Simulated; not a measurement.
# Sn2PrNi2, r2SCAN: a self-consistent calculation at fixed positions

Program: an electronic-structure code (development build), plane waves with its own PAW datasets. The cell matches entry 1539406 of the Crystallography Open Database, at 0.987 times its volume per atom.

## Input

Lengths are in Å, energies in eV and positions fractional. Keys for the starting density, mixing and convergence are left out.

```yaml
crystal:
  lattice:
    - [-2.20452296, 2.20452296, 5.04218054]
    - [2.20452296, -2.20452296, 5.04218054]
    - [2.20452296, 2.20452296, -5.04218054]
  atoms:
    - { symbol: Sn, position: [0.375, 0.375, 0.0] }
    - { symbol: Sn, position: [0.625, 0.625, 0.0] }
    - { symbol: Pr, position: [0.0, 0.0, 0.0] }
    - { symbol: Ni, position: [0.75, 0.25, 0.5] }
    - { symbol: Ni, position: [0.25, 0.75, 0.5] }
kpoints:
  mp_grid: { grid: [5, 5, 6], shift: [0.0, 0.0, 0.0] }
magnetization:
  spin_polarized: true
scf:
  occupations: { method: methfessel_paxton, width: 0.0439 }
hamiltonian:
  pseudopotentials: { kind: paw }
  xc: r2scan
basis:
  ecutwfc: 500
```

## Result

- Free energy: -30718.5771 eV per cell, -6143.7154 eV per atom (its zero depends on the PAW datasets)
- Energy extrapolated to zero smearing: -30718.5772 eV per cell
- Valence electrons: 77
- k-points at the start of the run: 48
- Spin: collinear
- Total spin moment of the cell: about 2.1 μB

Electrons near each atom are the smooth valence density's integral over a sphere (radii in Å: Sn 1.40, Pr 1.40, Ni 1.38). The spheres may overlap, only waves up to 11 Å⁻¹ are summed, and the values aren't ionic charges. The spin moments are the program's own, from other spheres that don't overlap.

| Atom | Electrons | Spin moment, μB |
|---|---|---|
| Sn 1 | 12.62 | -0.01 |
| Sn 2 | 12.62 | -0.01 |
| Pr 3 | 10.39 | 2.20 |
| Ni 4 | 17.76 | -0.08 |
| Ni 5 | 17.76 | -0.08 |

Long-wave Fourier components of the smooth valence density, as its integral over the cell times exp(-iG·r), in electrons:

| h k l | d, Å | Re | Im |
|---|---|---|---|
| 1 1 -1 | 5.042 | -23.1 | 0.00 |
| 0 1 0 | 4.040 | -6.47 | 0.00 |
| 0 1 -1 | 4.040 | -6.47 | 0.00 |
| 1 0 0 | 4.040 | -6.47 | 0.00 |
| 1 0 -1 | 4.040 | -6.47 | 0.00 |
| 0 0 1 | 3.118 | -5.11 | 0.00 |
| 1 -1 0 | 3.118 | -5.11 | 0.00 |
| 1 2 -2 | 2.673 | 15.0 | 0.00 |
| 1 2 -1 | 2.673 | 15.0 | 0.00 |
| 2 1 -2 | 2.673 | 15.0 | 0.00 |
| 2 1 -1 | 2.673 | 15.0 | 0.00 |
| 0 2 -1 | 2.652 | 30.2 | 0.00 |
| 1 1 0 | 2.652 | 30.2 | 0.00 |
| 1 1 -2 | 2.652 | 30.2 | 0.00 |

This state isn't known to be the ground state. An open f shell has many self-consistent states, and a run often ends in a higher one.
